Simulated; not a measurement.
# LuF6Cr, r2SCAN +U: a self-consistent calculation at fixed positions

Program: an electronic-structure code (development build), plane waves with its own PAW datasets. The cell is a known structure type with other elements put in, then strained and with its atoms displaced. It was generated, and needn't be a real material.

## Input

Lengths are in Å, energies in eV and positions fractional. Keys for the starting density, mixing and convergence are left out.

```yaml
crystal:
  lattice:
    - [3.427077, 2.049808, 2.26693]
    - [-3.401913, 2.017183, 2.257098]
    - [-0.015672, -4.046959, 2.244044]
  atoms:
    - { symbol: Lu, position: [0.498954, 0.506365, 0.496412] }
    - { symbol: F, position: [0.259737, 0.87061, 0.254563] }
    - { symbol: F, position: [0.268486, 0.272868, 0.887887] }
    - { symbol: F, position: [0.898162, 0.270316, 0.273621] }
    - { symbol: F, position: [0.761049, 0.114819, 0.734863] }
    - { symbol: F, position: [0.117981, 0.755718, 0.752411] }
    - { symbol: F, position: [0.747006, 0.719252, 0.120507] }
    - { symbol: Cr, position: [0.99877, 2.4e-05, 0.023582] }
kpoints:
  mp_grid: { grid: [4, 4, 4], shift: [0.0, 0.0, 0.0] }
magnetization:
  spin_polarized: true
scf:
  occupations: { method: methfessel_paxton, width: 0.1625 }
hamiltonian:
  pseudopotentials: { kind: paw }
  xc: r2scan
  hubbard:
    projectors: all-electron-ortho-atomic
    sites: [{ species: Cr, l: d, u_eff: 5.19 }]
basis:
  ecutwfc: 500
```

## Result

- Free energy: -22989.8052 eV per cell, -2873.7257 eV per atom (its zero depends on the PAW datasets)
- Energy extrapolated to zero smearing: -22989.8052 eV per cell
- Valence electrons: 81
- k-points at the start of the run: 36
- Spin: collinear
- Total spin moment of the cell: about 3.0 μB

Electrons near each atom are the smooth valence density's integral over a sphere (radii in Å: Lu 1.40, F 0.96, Cr 1.40). The spheres may overlap, only waves up to 11 Å⁻¹ are summed, and the values aren't ionic charges. The spin moments are the program's own, from other spheres that don't overlap.

| Atom | Electrons | Spin moment, μB |
|---|---|---|
| Lu 1 | 22.29 | 0.00 |
| F 2 | 6.87 | 0.03 |
| F 3 | 6.77 | 0.01 |
| F 4 | 6.85 | 0.03 |
| F 5 | 6.82 | 0.02 |
| F 6 | 6.84 | 0.02 |
| F 7 | 6.82 | 0.02 |
| Cr 8 | 16.49 | 2.17 |

Eigenvalues of the Hubbard occupation matrices (spin up; spin down):

- Cr 8 3d: 0.23 0.25 0.97 0.98 0.98; 0.09 0.09 0.10 0.20 0.22

Long-wave Fourier components of the smooth valence density, as its integral over the cell times exp(-iG·r), in electrons:

| h k l | d, Å | Re | Im |
|---|---|---|---|
| 0 0 1 | 4.510 | -1.27 | -2.26 |
| 1 0 0 | 4.492 | -0.02 | -0.52 |
| 0 1 0 | 4.461 | -2.57 | 1.21 |
| 1 0 -1 | 3.500 | 23.3 | 0.02 |
| 0 1 -1 | 3.471 | 21.9 | -0.29 |
| 1 -1 0 | 3.414 | 23.7 | 0.74 |
| 1 1 0 | 2.964 | 29.6 | -1.23 |
| 1 0 1 | 2.939 | 28.0 | -1.77 |
| 0 1 1 | 2.938 | 28.0 | 0.67 |
| 1 1 -1 | 2.779 | 1.48 | 1.50 |
| 1 -1 -1 | 2.729 | 1.50 | -1.38 |
| 1 -1 1 | 2.716 | 0.60 | -2.90 |
| 1 1 1 | 2.256 | -29.2 | 1.04 |
| 0 0 2 | 2.255 | 4.43 | -0.75 |

This state isn't known to be the ground state.
